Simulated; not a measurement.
# Si6N8, a composed functional: a self-consistent calculation at fixed positions

Program: an electronic-structure code (development build), plane waves with its own PAW datasets. The cell matches entry 2102553 of the Crystallography Open Database, at 0.973 times its volume per atom.

## Input

Lengths are in Å, energies in eV and positions fractional. Keys for the starting density, mixing and convergence are left out.

```yaml
crystal:
  lattice:
    - [7.53346743, 0.0, 0.0]
    - [-3.76673372, 6.52417209, 0.0]
    - [0.0, 0.0, 2.88009073]
  atoms:
    - { symbol: Si, position: [0.76848, 0.17458, 0.25] }
    - { symbol: Si, position: [0.5939, 0.76848, 0.75] }
    - { symbol: Si, position: [0.82542, 0.5939, 0.25] }
    - { symbol: Si, position: [0.23152, 0.82542, 0.75] }
    - { symbol: Si, position: [0.4061, 0.23152, 0.25] }
    - { symbol: Si, position: [0.17458, 0.4061, 0.75] }
    - { symbol: "N", position: [0.03051, 0.3303, 0.2485] }
    - { symbol: "N", position: [0.70021, 0.03051, 0.7485] }
    - { symbol: "N", position: [0.6697, 0.70021, 0.2485] }
    - { symbol: "N", position: [0.96949, 0.6697, 0.7485] }
    - { symbol: "N", position: [0.29979, 0.96949, 0.2485] }
    - { symbol: "N", position: [0.3303, 0.29979, 0.7485] }
    - { symbol: "N", position: [0.66666, 0.33333, 0.2469] }
    - { symbol: "N", position: [0.33333, 0.66666, 0.7469] }
kpoints:
  mp_grid: { grid: [3, 3, 6], shift: [0.0, 0.0, 0.5] }
magnetization:
  spin_polarized: false
scf:
  occupations: { method: fermi_dirac }
  lower_state_search: "off"
hamiltonian:
  pseudopotentials: { kind: paw }
  xc: { exchange: { rpbe: 0.62, rpw86: 0.38 }, correlation: lda }
basis:
  ecutwfc: 420
```

## Result

- Free energy: -7098.3227 eV per cell, -507.0230 eV per atom (its zero depends on the PAW datasets)
- Energy extrapolated to zero smearing: -7098.3227 eV per cell
- Valence electrons: 64
- k-points at the start of the run: 9
- Spin: not polarised

Electrons near each atom are the smooth valence density's integral over a sphere (radii in Å: Si 1.40, N 1.02). The spheres may overlap, only waves up to 11 Å⁻¹ are summed, and the values aren't ionic charges.

| Atom | Electrons |
|---|---|
| Si 1 | 5.86 |
| Si 2 | 5.86 |
| Si 3 | 5.86 |
| Si 4 | 5.86 |
| Si 5 | 5.86 |
| Si 6 | 5.86 |
| N 7 | 5.45 |
| N 8 | 5.45 |
| N 9 | 5.45 |
| N 10 | 5.45 |
| N 11 | 5.45 |
| N 12 | 5.45 |
| N 13 | 5.48 |
| N 14 | 5.48 |

Long-wave Fourier components of the smooth valence density, as its integral over the cell times exp(-iG·r), in electrons:

| h k l | d, Å | Re | Im |
|---|---|---|---|
| 0 1 0 | 6.524 | -4.40 | 0.00 |
| 1 -1 0 | 6.524 | -4.40 | 0.00 |
| 1 0 0 | 6.524 | -4.40 | 0.00 |
| 1 1 0 | 3.767 | -5.39 | 0.00 |
| 1 -2 0 | 3.767 | -5.39 | 0.00 |
| 2 -1 0 | 3.767 | -5.39 | 0.00 |
| 0 2 0 | 3.262 | -9.78 | 0.00 |
| 2 -2 0 | 3.262 | -9.78 | 0.00 |
| 2 0 0 | 3.262 | -9.78 | 0.00 |
| 0 1 1 | 2.635 | -5.61 | -0.09 |
| 0 1 -1 | 2.635 | 5.61 | -0.09 |
| 1 0 1 | 2.635 | 5.61 | 0.09 |
| 1 0 -1 | 2.635 | -5.61 | 0.09 |
| 1 -1 1 | 2.635 | -5.61 | -0.09 |

This state isn't known to be the ground state.
